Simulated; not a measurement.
# C4S2NOH9, PBE: a self-consistent calculation at fixed positions

Program: an electronic-structure code (development build), plane waves with its own PAW datasets. The system is an isolated atom, molecule or cluster in a periodic box.

## Input

Lengths are in Å, energies in eV and positions fractional. Keys for the starting density, mixing and convergence are left out.

```yaml
crystal:
  lattice:
    - [15.819951, 0.0, 0.0]
    - [0.0, 15.49628, 0.0]
    - [0.0, 0.0, 17.57656]
  atoms:
    - { symbol: C, position: [0.536764748, 0.434003491, 0.386172141] }
    - { symbol: C, position: [0.587749635, 0.50203378, 0.427906673] }
    - { symbol: C, position: [0.598152924, 0.574384685, 0.406687154] }
    - { symbol: S, position: [0.635336257, 0.466388112, 0.525214523] }
    - { symbol: S, position: [0.522685659, 0.428848966, 0.575415126] }
    - { symbol: C, position: [0.492331701, 0.53763718, 0.60679499] }
    - { symbol: "N", position: [0.408621947, 0.523899191, 0.656884706] }
    - { symbol: O, position: [0.465755321, 0.584612063, 0.547957256] }
    - { symbol: H, position: [0.563882688, 0.372280457, 0.398953166] }
    - { symbol: H, position: [0.478412659, 0.432356949, 0.408315777] }
    - { symbol: H, position: [0.538827479, 0.455024783, 0.328219076] }
    - { symbol: H, position: [0.630170807, 0.627719543, 0.436515856] }
    - { symbol: H, position: [0.566196466, 0.597068001, 0.349274792] }
    - { symbol: H, position: [0.531289926, 0.562733196, 0.641286862] }
    - { symbol: H, position: [0.364663743, 0.503687834, 0.619906468] }
    - { symbol: H, position: [0.398781118, 0.584632974, 0.671780924] }
    - { symbol: H, position: [0.51829951, 0.614120849, 0.528660879] }
kpoints:
  mp_grid: { grid: [1, 1, 1], shift: [0.0, 0.0, 0.0] }
magnetization:
  spin_polarized: false
scf:
  occupations: { method: methfessel_paxton, width: 0.0143 }
  lower_state_search: "off"
hamiltonian:
  pseudopotentials: { kind: paw }
  xc: pbe
basis:
  ecutwfc: 420
```

## Result

- Free energy: -3899.8718 eV per cell, -229.4042 eV per atom (its zero depends on the PAW datasets)
- Energy extrapolated to zero smearing: -3899.8718 eV per cell
- Valence electrons: 48
- k-points at the start of the run: 1
- Spin: not polarised

Electrons near each atom are the smooth valence density's integral over a sphere (radii in Å: C 1.06, S 1.32, N 1.02, O 0.95, H 0.66). The spheres may overlap, only waves up to 11 Å⁻¹ are summed, and the values aren't ionic charges.

| Atom | Electrons |
|---|---|
| C 1 | 4.78 |
| C 2 | 4.73 |
| C 3 | 4.82 |
| S 4 | 5.44 |
| S 5 | 5.57 |
| C 6 | 4.96 |
| N 7 | 5.37 |
| O 8 | 6.03 |
| H 9 | 0.89 |
| H 10 | 0.99 |
| H 11 | 0.90 |
| H 12 | 0.85 |
| H 13 | 0.77 |
| H 14 | 1.09 |
| H 15 | 0.99 |
| H 16 | 1.02 |
| H 17 | 0.96 |

Long-wave Fourier components of the smooth valence density, as its integral over the cell times exp(-iG·r), in electrons:

| h k l | d, Å | Re | Im |
|---|---|---|---|
| 0 0 1 | 17.577 | -38.6 | 4.84 |
| 1 0 0 | 15.820 | -41.5 | 6.84 |
| 0 1 0 | 15.496 | -43.2 | 2.42 |
| 1 0 1 | 11.758 | 39.4 | -11.4 |
| 1 0 -1 | 11.758 | 27.1 | -2.81 |
| 0 1 1 | 11.624 | 32.9 | -6.70 |
| 0 1 -1 | 11.624 | 36.3 | 2.95 |
| 1 1 0 | 11.070 | 38.7 | -8.10 |
| 1 -1 0 | 11.070 | 35.9 | -3.90 |
| 1 1 1 | 9.367 | -34.7 | 13.8 |
| 1 1 -1 | 9.367 | -27.1 | 2.32 |
| 1 -1 1 | 9.367 | -36.0 | 7.31 |
| 1 -1 -1 | 9.367 | -21.3 | 1.93 |
| 0 0 2 | 8.788 | 17.1 | -6.11 |

This state isn't known to be the ground state.
